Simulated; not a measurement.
# Dy4Ge4Al2, PBE: a self-consistent calculation at fixed positions

Program: an electronic-structure code (development build), plane waves with its own PAW datasets. The cell is strained, with displaced atoms. It was generated, and needn't be a real material.

## Input

Lengths are in Å, energies in eV and positions fractional. Keys for the starting density, mixing and convergence are left out.

```yaml
crystal:
  lattice:
    - [7.070828, -0.038635, 0.052571]
    - [-0.038635, 6.945074, -0.056433]
    - [0.032139, -0.0345, 4.251604]
  atoms:
    - { symbol: Dy, position: [0.195901, 0.659788, 0.559763] }
    - { symbol: Dy, position: [0.324706, 0.180006, 0.560754] }
    - { symbol: Dy, position: [0.780627, 0.357152, 0.569088] }
    - { symbol: Dy, position: [0.655207, 0.829075, 0.472489] }
    - { symbol: Ge, position: [0.624382, 0.122688, 0.005232] }
    - { symbol: Ge, position: [0.864607, 0.604183, 0.053257] }
    - { symbol: Ge, position: [0.344165, 0.860841, 0.015556] }
    - { symbol: Ge, position: [0.147869, 0.376899, 0.000757] }
    - { symbol: Al, position: [0.964251, 0.007362, 0.937805] }
    - { symbol: Al, position: [0.516144, 0.491198, 0.015025] }
kpoints:
  mp_grid: { grid: [3, 3, 4], shift: [0.5, 0.0, 0.0] }
magnetization:
  spin_polarized: false
scf:
  occupations: { method: fermi_dirac, width: 0.0518 }
hamiltonian:
  pseudopotentials: { kind: paw }
  xc: pbe
basis:
  ecutwfc: 420
```

## Result

- Free energy: -60666.0138 eV per cell, -6066.6014 eV per atom (its zero depends on the PAW datasets)
- Energy extrapolated to zero smearing: -60665.4391 eV per cell
- Valence electrons: 142
- k-points at the start of the run: 19
- Spin: not polarised

Electrons near each atom are the smooth valence density's integral over a sphere (radii in Å: Dy 1.40, Ge 1.40, Al 1.40). The spheres may overlap, only waves up to 11 Å⁻¹ are summed, and the values aren't ionic charges.

| Atom | Electrons |
|---|---|
| Dy 1 | 18.06 |
| Dy 2 | 18.04 |
| Dy 3 | 18.08 |
| Dy 4 | 17.99 |
| Ge 5 | 13.23 |
| Ge 6 | 13.18 |
| Ge 7 | 13.13 |
| Ge 8 | 13.16 |
| Al 9 | 1.91 |
| Al 10 | 2.14 |

Long-wave Fourier components of the smooth valence density, as the integral over the cell of the density times exp(-iG·r), in electrons:

| h k l | d, Å | Re | Im |
|---|---|---|---|
| 1 0 0 | 7.070 | -9.04 | -1.99 |
| 0 1 0 | 6.944 | -6.63 | 0.17 |
| 1 -1 0 | 4.981 | -32.9 | -3.34 |
| 1 1 0 | 4.928 | -29.1 | -0.49 |
| 0 0 1 | 4.251 | -10.6 | 10.5 |
| 1 0 1 | 3.667 | 14.3 | -1.20 |
| 0 1 -1 | 3.652 | -8.45 | 0.97 |
| 1 0 -1 | 3.619 | -1.37 | -2.79 |
| 0 1 1 | 3.600 | 11.6 | -5.30 |
| 2 0 0 | 3.535 | -44.3 | -5.55 |
| 0 2 0 | 3.472 | -22.4 | 2.13 |
| 1 -1 1 | 3.269 | -4.98 | -5.58 |
| 1 1 -1 | 3.220 | -4.24 | -6.65 |
| 1 1 1 | 3.217 | -6.78 | 7.82 |

This state isn't known to be the ground state. Spin polarisation was switched off, and a magnetic state may lie much lower.
